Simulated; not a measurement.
# B2AuW3C3, r2SCAN: a self-consistent calculation at fixed positions

Program: an electronic-structure code (development build), plane waves with its own PAW datasets. The cell is a stack of two films. It was generated, and needn't be a real material.

## Input

Lengths are in Å, energies in eV and positions fractional. Keys for the starting density, mixing and convergence are left out.

```yaml
crystal:
  lattice:
    - [3.056039, 0.061936, 0.002181]
    - [0.726971, -3.850876, -0.008064]
    - [0.006371, 0.020513, 8.79682]
  atoms:
    - { symbol: B, position: [0.948638, 0.404468, 0.209343] }
    - { symbol: B, position: [0.306958, 0.56803, 0.117242] }
    - { symbol: Au, position: [0.626817, 0.979095, 0.151701] }
    - { symbol: W, position: [0.726077, 0.735197, 0.481589] }
    - { symbol: W, position: [0.753488, 0.265459, 0.694649] }
    - { symbol: W, position: [0.656792, 0.73813, 0.91136] }
    - { symbol: C, position: [0.235061, 0.254516, 0.389144] }
    - { symbol: C, position: [0.199344, 0.78975, 0.618956] }
    - { symbol: C, position: [0.317725, 0.196879, 0.83251] }
kpoints:
  mp_grid: { grid: [6, 5, 2], shift: [0.5, 0.5, 0.5] }
magnetization:
  spin_polarized: false
scf:
  occupations: { method: gaussian, width: 0.0526 }
  lower_state_search: "off"
hamiltonian:
  pseudopotentials: { kind: paw }
  xc: r2scan
basis:
  ecutwfc: 500
```

## Result

- Free energy: -45410.3660 eV per cell, -5045.5962 eV per atom (its zero depends on the PAW datasets)
- Energy extrapolated to zero smearing: -45410.3631 eV per cell
- Valence electrons: 79
- k-points at the start of the run: 30
- Spin: not polarised

Electrons near each atom are the smooth valence density's integral over a sphere (radii in Å: B 1.15, Au 1.40, W 1.40, C 1.06). The spheres may overlap, only waves up to 11 Å⁻¹ are summed, and the values aren't ionic charges.

| Atom | Electrons |
|---|---|
| B 1 | 3.23 |
| B 2 | 3.35 |
| Au 3 | 18.55 |
| W 4 | 12.87 |
| W 5 | 13.14 |
| W 6 | 12.78 |
| C 7 | 3.48 |
| C 8 | 4.08 |
| C 9 | 4.17 |

Long-wave Fourier components of the smooth valence density, as its integral over the cell times exp(-iG·r), in electrons:

| h k l | d, Å | Re | Im |
|---|---|---|---|
| 0 0 1 | 8.797 | 3.04 | 1.79 |
| 0 0 2 | 4.398 | -0.74 | -9.71 |
| 0 1 0 | 3.865 | 9.73 | 7.93 |
| 0 1 -1 | 3.544 | 2.45 | 9.87 |
| 0 1 1 | 3.533 | 10.9 | -6.17 |
| 1 0 0 | 3.014 | -12.4 | 21.5 |
| 0 0 3 | 2.932 | -13.8 | -2.43 |
| 0 1 -2 | 2.910 | 0.88 | 25.6 |
| 0 1 2 | 2.897 | -7.97 | 7.53 |
| 1 0 1 | 2.854 | -8.96 | 4.86 |
| 1 0 -1 | 2.850 | -7.01 | -1.58 |
| 1 1 0 | 2.594 | -14.4 | 0.37 |
| 1 1 -1 | 2.489 | -11.9 | -8.23 |
| 1 0 2 | 2.489 | 4.79 | 2.86 |

This state isn't known to be the ground state.
